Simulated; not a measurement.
# YSi2Pt2, PBE +U: a self-consistent calculation at fixed positions

Program: an electronic-structure code (development build), plane waves with its own PAW datasets. The cell is strained, with displaced atoms. It was generated, and needn't be a real material.

## Input

Lengths are in Å, energies in eV and positions fractional. Keys for the starting density, mixing and convergence are left out.

```yaml
crystal:
  lattice:
    - [0.04009, 4.09215, 0.010532]
    - [4.078281, 0.04009, 0.014031]
    - [2.042638, 2.053699, -4.633747]
  atoms:
    - { symbol: "Y", position: [0.032573, 0.015699, 0.991328] }
    - { symbol: Si, position: [0.401795, 0.37975, 0.228883] }
    - { symbol: Si, position: [0.634879, 0.647252, 0.762526] }
    - { symbol: Pt, position: [0.768107, 0.218054, 0.503227] }
    - { symbol: Pt, position: [0.273297, 0.75751, 0.481529] }
kpoints:
  mp_grid: { grid: [5, 5, 4], shift: [0.5, 0.0, 0.0] }
magnetization:
  spin_polarized: false
scf:
  occupations: { method: cold, width: 0.0507 }
  lower_state_search: "off"
hamiltonian:
  pseudopotentials: { kind: paw }
  xc: pbe
  hubbard:
    projectors: all-electron-ortho-atomic
    sites: [{ species: Pt, l: d, u_eff: 5.47 }]
basis:
  ecutwfc: 420
```

## Result

- Free energy: -30166.0163 eV per cell, -6033.2033 eV per atom (its zero depends on the PAW datasets)
- Energy extrapolated to zero smearing: -30166.0159 eV per cell
- Valence electrons: 55
- k-points at the start of the run: 51
- Spin: not polarised

Electrons near each atom are the smooth valence density's integral over a sphere (radii in Å: Y 1.40, Si 1.40, Pt 1.40). The spheres may overlap, only waves up to 11 Å⁻¹ are summed, and the values aren't ionic charges.

| Atom | Electrons |
|---|---|
| Y 1 | 8.95 |
| Si 2 | 4.22 |
| Si 3 | 4.31 |
| Pt 4 | 17.61 |
| Pt 5 | 17.56 |

Eigenvalues of the Hubbard occupation matrices (for one spin):

- Pt 4 5d: 0.91 0.91 0.92 0.93 0.94
- Pt 5 5d: 0.91 0.91 0.91 0.93 0.94

Long-wave Fourier components of the smooth valence density, as its integral over the cell times exp(-iG·r), in electrons:

| h k l | d, Å | Re | Im |
|---|---|---|---|
| 0 0 1 | 4.646 | -20.6 | -0.94 |
| 1 0 0 | 3.752 | 3.34 | -0.98 |
| 0 1 0 | 3.744 | 7.37 | -0.20 |
| 1 0 1 | 3.737 | 2.47 | -0.64 |
| 0 1 1 | 3.724 | 2.21 | -0.31 |
| 1 1 1 | 2.917 | -14.5 | -1.52 |
| 1 -1 0 | 2.860 | -13.6 | 3.75 |
| 1 1 0 | 2.480 | 21.5 | -2.13 |
| 1 0 -1 | 2.476 | 5.93 | -1.39 |
| 0 1 -1 | 2.475 | 1.21 | -0.80 |
| 1 0 2 | 2.463 | 6.64 | -0.48 |
| 1 1 2 | 2.461 | 21.8 | -0.04 |
| 0 1 2 | 2.458 | 4.17 | -0.02 |
| 1 -1 1 | 2.437 | 20.9 | -2.95 |

This state isn't known to be the ground state.
